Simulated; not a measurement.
# W2, PBE: a self-consistent calculation at fixed positions

Program: an electronic-structure code (development build), plane waves with its own PAW datasets. The system is an isolated atom, molecule or cluster in a periodic box.

## Input

Lengths are in Å, energies in eV and positions fractional. Keys for the starting density, mixing and convergence are left out.

```yaml
crystal:
  lattice:
    - [9.234169, 0.0, 0.0]
    - [0.0, 6.74581, 0.0]
    - [0.0, 0.0, 5.789724]
  atoms:
    - { symbol: W, position: [0.976202, 0.639579, 0.949257] }
    - { symbol: W, position: [0.552915, 0.814823, 0.04202] }
kpoints:
  mp_grid: { grid: [1, 1, 1], shift: [0.0, 0.0, 0.0] }
magnetization:
  spin_polarized: false
scf:
  occupations: { method: fermi_dirac }
  lower_state_search: "off"
hamiltonian:
  pseudopotentials: { kind: paw }
  xc: pbe
basis:
  ecutwfc: 420
```

## Result

- Free energy: -20749.3499 eV per cell, -10374.6749 eV per atom (its zero depends on the PAW datasets)
- Energy extrapolated to zero smearing: -20748.8302 eV per cell
- Valence electrons: 28
- k-points at the start of the run: 1
- Spin: not polarised

Electrons near each atom are the smooth valence density's integral over a sphere (radii in Å: W 1.40). The spheres may overlap, only waves up to 11 Å⁻¹ are summed, and the values aren't ionic charges.

| Atom | Electrons |
|---|---|
| W 1 | 11.72 |
| W 2 | 11.72 |

Long-wave Fourier components of the smooth valence density, as its integral over the cell times exp(-iG·r), in electrons:

| h k l | d, Å | Re | Im |
|---|---|---|---|
| 1 0 0 | 9.234 | 0.57 | 6.21 |
| 0 1 0 | 6.746 | -2.91 | 20.2 |
| 0 0 1 | 5.790 | 21.6 | 0.59 |
| 1 1 0 | 5.447 | -15.8 | -0.82 |
| 1 -1 0 | 5.447 | -6.47 | 1.55 |
| 1 0 1 | 4.905 | 0.69 | 10.7 |
| 1 0 -1 | 4.905 | -0.11 | -0.94 |
| 2 0 0 | 4.617 | 17.9 | -3.31 |
| 0 1 1 | 4.393 | -2.24 | 13.0 |
| 0 1 -1 | 4.393 | -2.20 | 18.9 |
| 1 1 1 | 3.967 | -16.2 | -1.29 |
| 1 1 -1 | 3.967 | -8.90 | -0.22 |
| 1 -1 1 | 3.967 | -0.23 | 0.05 |
| 1 -1 -1 | 3.967 | -9.98 | 2.68 |

This state isn't known to be the ground state.
